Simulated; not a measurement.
# F6TiAg, a composed functional: a self-consistent calculation at fixed positions

Program: an electronic-structure code (development build), plane waves with its own PAW datasets. The cell is disordered. It was generated, and needn't be a real material.

## Input

Lengths are in Å, energies in eV and positions fractional. Keys for the starting density, mixing and convergence are left out.

```yaml
crystal:
  lattice:
    - [5.269782, 0.155156, 0.245765]
    - [-0.358847, 5.157979, 0.23629]
    - [0.335116, 0.34276, 4.486068]
  atoms:
    - { symbol: F, position: [0.606259, 0.430115, 0.30653] }
    - { symbol: F, position: [0.687942, 0.796035, 0.351969] }
    - { symbol: Ti, position: [0.328517, 0.072362, 0.793218] }
    - { symbol: F, position: [0.871789, 0.781286, 0.943409] }
    - { symbol: F, position: [0.966988, 0.419259, 0.936757] }
    - { symbol: F, position: [0.730169, 0.132179, 0.102796] }
    - { symbol: F, position: [0.837729, 0.124493, 0.502918] }
    - { symbol: Ag, position: [0.142353, 0.607814, 0.384673] }
kpoints:
  mp_grid: { grid: [4, 4, 4], shift: [0.5, 0.0, 0.5] }
magnetization:
  spin_polarized: false
scf:
  occupations: { method: cold, width: 0.128 }
  lower_state_search: "off"
hamiltonian:
  pseudopotentials: { kind: paw }
  xc: { exchange: r2scan, correlation: pbesol }
basis:
  ecutwfc: 500
```

## Result

- Free energy: -14969.9662 eV per cell, -1871.2458 eV per atom (its zero depends on the PAW datasets)
- Energy extrapolated to zero smearing: -14969.9605 eV per cell
- Valence electrons: 73
- k-points at the start of the run: 32
- Spin: not polarised

Electrons near each atom are the smooth valence density's integral over a sphere (radii in Å: F 0.96, Ti 1.40, Ag 1.40). The spheres may overlap, only waves up to 11 Å⁻¹ are summed, and the values aren't ionic charges.

| Atom | Electrons |
|---|---|
| F 1 | 6.52 |
| F 2 | 6.51 |
| Ti 3 | 9.94 |
| F 4 | 6.55 |
| F 5 | 6.56 |
| F 6 | 6.50 |
| F 7 | 6.58 |
| Ag 8 | 17.67 |

Long-wave Fourier components of the smooth valence density, as the integral over the cell of the density times exp(-iG·r), in electrons:

| h k l | d, Å | Re | Im |
|---|---|---|---|
| 1 0 0 | 5.231 | 11.7 | 7.15 |
| 0 1 0 | 5.134 | -3.68 | 3.34 |
| 0 0 1 | 4.444 | -4.83 | -11.6 |
| 1 -1 0 | 3.765 | -13.9 | 1.23 |
| 1 0 1 | 3.623 | 9.35 | 7.47 |
| 0 1 1 | 3.583 | 14.2 | 7.43 |
| 1 1 0 | 3.571 | -4.71 | 14.3 |
| 1 0 -1 | 3.191 | -7.18 | 5.04 |
| 0 1 -1 | 3.175 | -1.65 | -19.1 |
| 1 1 1 | 3.052 | 3.61 | -18.0 |
| 1 -1 1 | 2.877 | 11.7 | -3.86 |
| 1 -1 -1 | 2.868 | -5.86 | -12.6 |
| 2 0 0 | 2.615 | -11.0 | -3.88 |
| 1 1 -1 | 2.576 | -20.2 | 3.79 |

This state isn't known to be the ground state.
